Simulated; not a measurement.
# Te8La6, r2SCAN: a self-consistent calculation at fixed positions

Program: an electronic-structure code (development build), plane waves with its own PAW datasets. The cell matches entry 1538032 of the Crystallography Open Database, at 1.014 times its volume per atom.

## Input

Lengths are in Å, energies in eV and positions fractional. Keys for the starting density, mixing and convergence are left out.

```yaml
crystal:
  lattice:
    - [-4.83571898, 4.83571898, 4.83571898]
    - [4.83571898, -4.83571898, 4.83571898]
    - [4.83571898, 4.83571898, -4.83571898]
  atoms:
    - { symbol: Te, position: [0.166, 0.166, 0.166] }
    - { symbol: Te, position: [0.834, 0.5, 0.0] }
    - { symbol: Te, position: [0.5, 0.0, 0.334] }
    - { symbol: Te, position: [0.0, 0.834, 0.5] }
    - { symbol: Te, position: [0.334, 0.5, 0.0] }
    - { symbol: Te, position: [0.666, 0.666, 0.666] }
    - { symbol: Te, position: [0.0, 0.334, 0.5] }
    - { symbol: Te, position: [0.5, 0.0, 0.834] }
    - { symbol: La, position: [0.25, 0.625, 0.375] }
    - { symbol: La, position: [0.375, 0.25, 0.625] }
    - { symbol: La, position: [0.75, 0.875, 0.125] }
    - { symbol: La, position: [0.125, 0.75, 0.875] }
    - { symbol: La, position: [0.625, 0.375, 0.25] }
    - { symbol: La, position: [0.875, 0.125, 0.75] }
kpoints:
  mp_grid: { grid: [3, 3, 3], shift: [0.5, 0.5, 0.5] }
magnetization:
  spin_polarized: false
scf:
  occupations: { method: fermi_dirac }
  lower_state_search: "off"
hamiltonian:
  pseudopotentials: { kind: paw }
  xc: r2scan
basis:
  ecutwfc: 500
```

## Result

- Free energy: -93572.5250 eV per cell, -6683.7518 eV per atom (its zero depends on the PAW datasets)
- Energy extrapolated to zero smearing: -93572.3497 eV per cell
- Valence electrons: 194
- k-points at the start of the run: 4
- Spin: not polarised

Electrons near each atom are the smooth valence density's integral over a sphere (radii in Å: Te 1.40, La 1.40). The spheres may overlap, only waves up to 11 Å⁻¹ are summed, and the values aren't ionic charges.

| Atom | Electrons |
|---|---|
| Te 1 | 14.24 |
| Te 2 | 14.24 |
| Te 3 | 14.24 |
| Te 4 | 14.24 |
| Te 5 | 14.24 |
| Te 6 | 14.24 |
| Te 7 | 14.24 |
| Te 8 | 14.24 |
| La 9 | 8.14 |
| La 10 | 8.14 |
| La 11 | 8.14 |
| La 12 | 8.14 |
| La 13 | 8.14 |
| La 14 | 8.14 |

Long-wave Fourier components of the smooth valence density, as its integral over the cell times exp(-iG·r), in electrons:

| h k l | d, Å | Re | Im |
|---|---|---|---|
| 2 -1 -1 | 3.948 | 22.9 | -3.83 |
| 2 0 -1 | 3.948 | -22.9 | 3.83 |
| 2 -1 0 | 3.948 | 22.9 | -3.83 |
| 0 1 1 | 3.948 | -22.9 | -3.83 |
| 0 1 -2 | 3.948 | -22.9 | -3.83 |
| 0 2 -1 | 3.948 | 22.9 | -3.83 |
| 1 0 1 | 3.948 | -22.9 | -3.83 |
| 1 0 -2 | 3.948 | 22.9 | 3.83 |
| 1 1 0 | 3.948 | -22.9 | -3.83 |
| 1 1 -2 | 3.948 | 22.9 | 3.83 |
| 1 -2 0 | 3.948 | -22.9 | -3.83 |
| 1 -2 1 | 3.948 | 22.9 | 3.83 |
| 0 0 2 | 3.419 | 11.7 | 0.00 |
| 0 2 0 | 3.419 | 11.7 | 0.00 |

This state isn't known to be the ground state.
